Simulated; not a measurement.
# Mg4Au8O12, a composed functional: a self-consistent calculation at fixed positions

Program: an electronic-structure code (development build), plane waves with its own PAW datasets. The cell is a crystal's, with a point defect. It was generated, and needn't be a real material.

## Input

Lengths are in Å, energies in eV and positions fractional. Keys for the starting density, mixing and convergence are left out.

```yaml
crystal:
  lattice:
    - [4.088366, 0.105201, 0.088586]
    - [0.316555, 9.442306, 3.171529]
    - [0.141295, -0.029441, 6.429349]
  atoms:
    - { symbol: Mg, position: [0.249022, 0.254188, 0.054394] }
    - { symbol: Mg, position: [0.250463, 0.24674, 0.563616] }
    - { symbol: Mg, position: [0.752162, 0.752527, 0.445767] }
    - { symbol: Au, position: [0.759664, 0.747472, 0.941326] }
    - { symbol: Mg, position: [0.743676, 0.079613, 0.380324] }
    - { symbol: Au, position: [0.7387, 0.081686, 0.867769] }
    - { symbol: Au, position: [0.743378, 0.411637, 0.201628] }
    - { symbol: Au, position: [0.738276, 0.413176, 0.694844] }
    - { symbol: Au, position: [0.264213, 0.920624, 0.133489] }
    - { symbol: Au, position: [0.234538, 0.906206, 0.633974] }
    - { symbol: Au, position: [0.250023, 0.590217, 0.312406] }
    - { symbol: Au, position: [0.252941, 0.583177, 0.808191] }
    - { symbol: O, position: [0.749644, 0.245709, 0.097659] }
    - { symbol: O, position: [0.747048, 0.243862, 0.609045] }
    - { symbol: O, position: [0.233266, 0.74685, 0.403072] }
    - { symbol: O, position: [0.257616, 0.754194, 0.889746] }
    - { symbol: O, position: [0.248579, 0.093834, 0.385031] }
    - { symbol: O, position: [0.254263, 0.093067, 0.887695] }
    - { symbol: O, position: [0.257544, 0.409738, 0.22307] }
    - { symbol: O, position: [0.256847, 0.408736, 0.738813] }
    - { symbol: O, position: [0.743558, 0.909741, 0.119994] }
    - { symbol: O, position: [0.727802, 0.904911, 0.614952] }
    - { symbol: O, position: [0.740896, 0.591503, 0.276945] }
    - { symbol: O, position: [0.754495, 0.592383, 0.769463] }
kpoints:
  mp_grid: { grid: [5, 2, 3], shift: [0.5, 0.0, 0.5] }
magnetization:
  spin_polarized: false
scf:
  occupations: { method: gaussian, width: 0.024 }
  lower_state_search: "off"
hamiltonian:
  pseudopotentials: { kind: paw }
  xc: { exchange: r2scan, correlation: pbe }
basis:
  ecutwfc: 500
```

## Result

- Free energy: -119800.7564 eV per cell, -4991.6982 eV per atom (its zero depends on the PAW datasets)
- Energy extrapolated to zero smearing: -119800.7548 eV per cell
- Valence electrons: 264
- k-points at the start of the run: 16
- Spin: not polarised

Electrons near each atom are the smooth valence density's integral over a sphere (radii in Å: Mg 1.40, Au 1.40, O 0.95). The spheres may overlap, only waves up to 11 Å⁻¹ are summed, and the values aren't ionic charges.

| Atom | Electrons |
|---|---|
| Mg 1 | 9.54 |
| Mg 2 | 9.45 |
| Mg 3 | 9.58 |
| Au 4 | 18.35 |
| Mg 5 | 9.78 |
| Au 6 | 18.60 |
| Au 7 | 18.46 |
| Au 8 | 18.56 |
| Au 9 | 18.52 |
| Au 10 | 18.59 |
| Au 11 | 18.62 |
| Au 12 | 18.59 |
| O 13 | 5.84 |
| O 14 | 5.92 |
| O 15 | 5.94 |
| O 16 | 5.97 |
| O 17 | 5.81 |
| O 18 | 5.89 |
| O 19 | 5.83 |
| O 20 | 5.89 |
| O 21 | 5.88 |
| O 22 | 5.87 |
| O 23 | 5.83 |
| O 24 | 5.85 |

Long-wave Fourier components of the smooth valence density, as its integral over the cell times exp(-iG·r), in electrons:

| h k l | d, Å | Re | Im |
|---|---|---|---|
| 0 1 0 | 9.447 | -6.55 | 13.5 |
| 0 0 1 | 6.103 | 11.3 | 10.3 |
| 0 1 1 | 6.062 | 4.23 | 6.80 |
| 0 2 0 | 4.724 | 10.1 | 6.23 |
| 0 1 -1 | 4.522 | 4.31 | -1.74 |
| 0 2 1 | 4.473 | 1.08 | -5.14 |
| 1 0 0 | 4.081 | -3.47 | 0.23 |
| 1 1 0 | 3.820 | 14.6 | -1.90 |
| 1 -1 0 | 3.678 | -13.8 | -6.75 |
| 1 1 1 | 3.481 | -12.2 | 3.79 |
| 1 0 1 | 3.432 | -7.37 | 8.12 |
| 1 0 -1 | 3.354 | 4.29 | 7.02 |
| 1 -1 -1 | 3.298 | 6.12 | 2.71 |
| 0 2 -1 | 3.273 | -4.99 | -1.02 |

This state isn't known to be the ground state.
